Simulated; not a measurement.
# Se2H3, PBE: a self-consistent calculation at fixed positions

Program: an electronic-structure code (development build), plane waves with its own PAW datasets. The cell is a crystal's, with a point defect. It was generated, and needn't be a real material.

## Input

Lengths are in Å, energies in eV and positions fractional. Keys for the starting density, mixing and convergence are left out.

```yaml
crystal:
  lattice:
    - [-3.085201, 0.018146, 3.010548]
    - [3.103028, -0.082883, 3.028375]
    - [-0.101028, 5.945915, -0.064737]
  atoms:
    - { symbol: Se, position: [0.035402, 0.998744, 0.001625] }
    - { symbol: Se, position: [0.507112, 0.516889, 0.509127] }
    - { symbol: H, position: [0.980244, 0.494501, 0.249584] }
    - { symbol: H, position: [0.980239, 0.475351, 0.760134] }
    - { symbol: H, position: [0.523975, 0.001168, 0.234995] }
kpoints:
  mp_grid: { grid: [4, 4, 3], shift: [0.5, 0.5, 0.5] }
magnetization:
  spin_polarized: false
scf:
  occupations: { method: fermi_dirac }
  lower_state_search: "off"
hamiltonian:
  pseudopotentials: { kind: paw }
  xc: pbe
basis:
  ecutwfc: 420
```

## Result

- Free energy: -10978.6787 eV per cell, -2195.7357 eV per atom (its zero depends on the PAW datasets)
- Energy extrapolated to zero smearing: -10978.6011 eV per cell
- Valence electrons: 35
- k-points at the start of the run: 24
- Spin: not polarised

Electrons near each atom are the smooth valence density's integral over a sphere (radii in Å: Se 1.40, H 0.66). The spheres may overlap, only waves up to 11 Å⁻¹ are summed, and the values aren't ionic charges.

| Atom | Electrons |
|---|---|
| Se 1 | 14.47 |
| Se 2 | 14.47 |
| H 3 | 0.40 |
| H 4 | 0.40 |
| H 5 | 0.39 |

Long-wave Fourier components of the smooth valence density, as its integral over the cell times exp(-iG·r), in electrons:

| h k l | d, Å | Re | Im |
|---|---|---|---|
| 0 0 1 | 5.942 | 0.15 | -0.18 |
| 0 1 0 | 4.332 | -0.63 | 1.31 |
| 1 0 0 | 4.309 | 0.40 | -1.95 |
| 0 1 -1 | 3.567 | 23.7 | 0.27 |
| 1 0 1 | 3.502 | 23.2 | -3.28 |
| 1 0 -1 | 3.476 | 23.0 | -2.93 |
| 0 1 1 | 3.438 | 23.2 | -2.55 |
| 1 -1 0 | 3.093 | 19.9 | -1.80 |
| 1 1 0 | 3.019 | 19.6 | -4.12 |
| 0 0 2 | 2.971 | 19.7 | -1.49 |
| 1 -1 1 | 2.781 | -0.36 | -1.98 |
| 1 1 -1 | 2.715 | -0.37 | -1.57 |
| 1 -1 -1 | 2.707 | -0.26 | -3.81 |
| 1 1 1 | 2.668 | 0.01 | 0.30 |

This state isn't known to be the ground state.
